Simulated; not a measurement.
# GaI, PBE: a self-consistent calculation at fixed positions

Program: an electronic-structure code (development build), plane waves with its own PAW datasets. The cell is a known structure type with other elements put in, then strained and with its atoms displaced. It was generated, and needn't be a real material.

## Input

Lengths are in Å, energies in eV and positions fractional. Keys for the starting density, mixing and convergence are left out.

```yaml
crystal:
  lattice:
    - [3.847511, -0.057909, 0.013086]
    - [-0.057909, 3.665604, -0.003554]
    - [0.013086, -0.003554, 3.684909]
  atoms:
    - { symbol: Ga, position: [0.467856, 0.504995, 0.521512] }
    - { symbol: I, position: [0.975342, 0.996402, 0.997511] }
kpoints:
  mp_grid: { grid: [5, 5, 5], shift: [0.5, 0.5, 0.5] }
magnetization:
  spin_polarized: false
scf:
  occupations: { method: fermi_dirac }
  lower_state_search: "off"
hamiltonian:
  pseudopotentials: { kind: paw }
  xc: pbe
basis:
  ecutwfc: 420
```

## Result

- Free energy: -11296.1264 eV per cell, -5648.0632 eV per atom (its zero depends on the PAW datasets)
- Energy extrapolated to zero smearing: -11296.1197 eV per cell
- Valence electrons: 30
- k-points at the start of the run: 63
- Spin: not polarised

Electrons near each atom are the smooth valence density's integral over a sphere (radii in Å: Ga 1.40, I 1.40). The spheres may overlap, only waves up to 11 Å⁻¹ are summed, and the values aren't ionic charges.

| Atom | Electrons |
|---|---|
| Ga 1 | 11.63 |
| I 2 | 15.12 |

Long-wave Fourier components of the smooth valence density, as the integral over the cell of the density times exp(-iG·r), in electrons:

| h k l | d, Å | Re | Im |
|---|---|---|---|
| 1 0 0 | 3.846 | 2.07 | -0.16 |
| 0 0 1 | 3.685 | 1.95 | 1.52 |
| 0 1 0 | 3.664 | 1.84 | 0.58 |
| 1 -1 0 | 2.695 | 17.4 | 3.17 |
| 1 0 1 | 2.670 | 17.4 | 2.11 |
| 1 0 -1 | 2.652 | 16.9 | 4.03 |
| 1 1 0 | 2.613 | 17.0 | 2.99 |
| 0 1 -1 | 2.601 | 17.1 | 0.92 |
| 0 1 1 | 2.596 | 17.0 | -1.03 |
| 1 -1 1 | 2.182 | -0.28 | 0.33 |
| 1 -1 -1 | 2.169 | 0.19 | -1.83 |
| 1 1 1 | 2.135 | -0.43 | 1.08 |
| 1 1 -1 | 2.128 | -0.07 | -1.06 |
| 2 0 0 | 1.923 | 12.0 | 4.51 |

This state isn't known to be the ground state.
